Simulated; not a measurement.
# Se6Al4, PBE0: a self-consistent calculation at fixed positions

Program: an electronic-structure code (development build), plane waves with its own PAW datasets. The cell is strained, with displaced atoms. It was generated, and needn't be a real material.

## Input

Lengths are in Å, energies in eV and positions fractional. Keys for the starting density, mixing and convergence are left out.

```yaml
crystal:
  lattice:
    - [-0.012896, 6.696374, 0.01562]
    - [5.756139, -3.359378, -0.004074]
    - [3.718541, -0.021793, -6.256024]
  atoms:
    - { symbol: Se, position: [0.735818, 0.322816, 0.002569] }
    - { symbol: Se, position: [0.581374, 0.309457, 0.491044] }
    - { symbol: Se, position: [0.02079, 0.948635, 0.014848] }
    - { symbol: Se, position: [0.914064, 0.012101, 0.514906] }
    - { symbol: Se, position: [0.424705, 0.643589, 0.995447] }
    - { symbol: Se, position: [0.240628, 0.662376, 0.514987] }
    - { symbol: Al, position: [0.459445, 0.064613, 0.883303] }
    - { symbol: Al, position: [0.624919, 0.113107, 0.371358] }
    - { symbol: Al, position: [0.121372, 0.431845, 0.876801] }
    - { symbol: Al, position: [0.284854, 0.379237, 0.380023] }
kpoints:
  mp_grid: { grid: [2, 2, 2], shift: [0, 0, 0] }
magnetization:
  spin_polarized: false
scf:
  occupations: { method: fermi_dirac, width: 0.0994 }
hamiltonian:
  pseudopotentials: { kind: paw }
  xc: pbe0
total_charge: -1
basis:
  ecutwfc: 420
```

## Result

The hybrid ran on the mesh above. Its free energy and density were then corrected to a 3×4×3 mesh, by adding the change that a PBE run showed between the two meshes.

- Free energy: -34972.7969 eV per cell, -3497.2797 eV per atom (its zero depends on the PAW datasets)
- Valence electrons: 109
- k-points at the start of the run: 8
- Spin: not polarised

Electrons near each atom are the smooth valence density's integral over a sphere (radii in Å: Se 1.40, Al 1.40). The spheres may overlap, only waves up to 11 Å⁻¹ are summed, and the values aren't ionic charges.

| Atom | Electrons |
|---|---|
| Se 1 | 15.37 |
| Se 2 | 15.52 |
| Se 3 | 14.98 |
| Se 4 | 15.23 |
| Se 5 | 15.32 |
| Se 6 | 15.24 |
| Al 7 | 2.24 |
| Al 8 | 2.87 |
| Al 9 | 2.50 |
| Al 10 | 2.43 |

Long-wave Fourier components of the smooth valence density, as its integral over the cell times exp(-iG·r), in electrons:

| h k l | d, Å | Re | Im |
|---|---|---|---|
| 0 0 1 | 6.258 | 0.16 | 0.63 |
| 1 -1 0 | 5.547 | -1.56 | 2.83 |
| 1 0 0 | 5.542 | -0.90 | 3.73 |
| 0 1 1 | 5.468 | -5.61 | 5.05 |
| 0 1 0 | 4.944 | 0.31 | -2.54 |
| 1 -1 -1 | 4.920 | 7.82 | 0.89 |
| 1 0 1 | 4.890 | 2.20 | 5.73 |
| 1 0 -1 | 3.667 | -1.61 | 3.83 |
| 1 -1 1 | 3.658 | 2.02 | -1.96 |
| 0 1 2 | 3.603 | 4.35 | -3.57 |
| 2 -1 0 | 3.348 | 38.1 | 3.60 |
| 1 -2 -1 | 3.332 | -2.89 | -41.0 |
| 1 1 1 | 3.321 | 3.52 | -26.8 |
| 0 1 -1 | 3.171 | -0.78 | 4.76 |

This state isn't known to be the ground state.
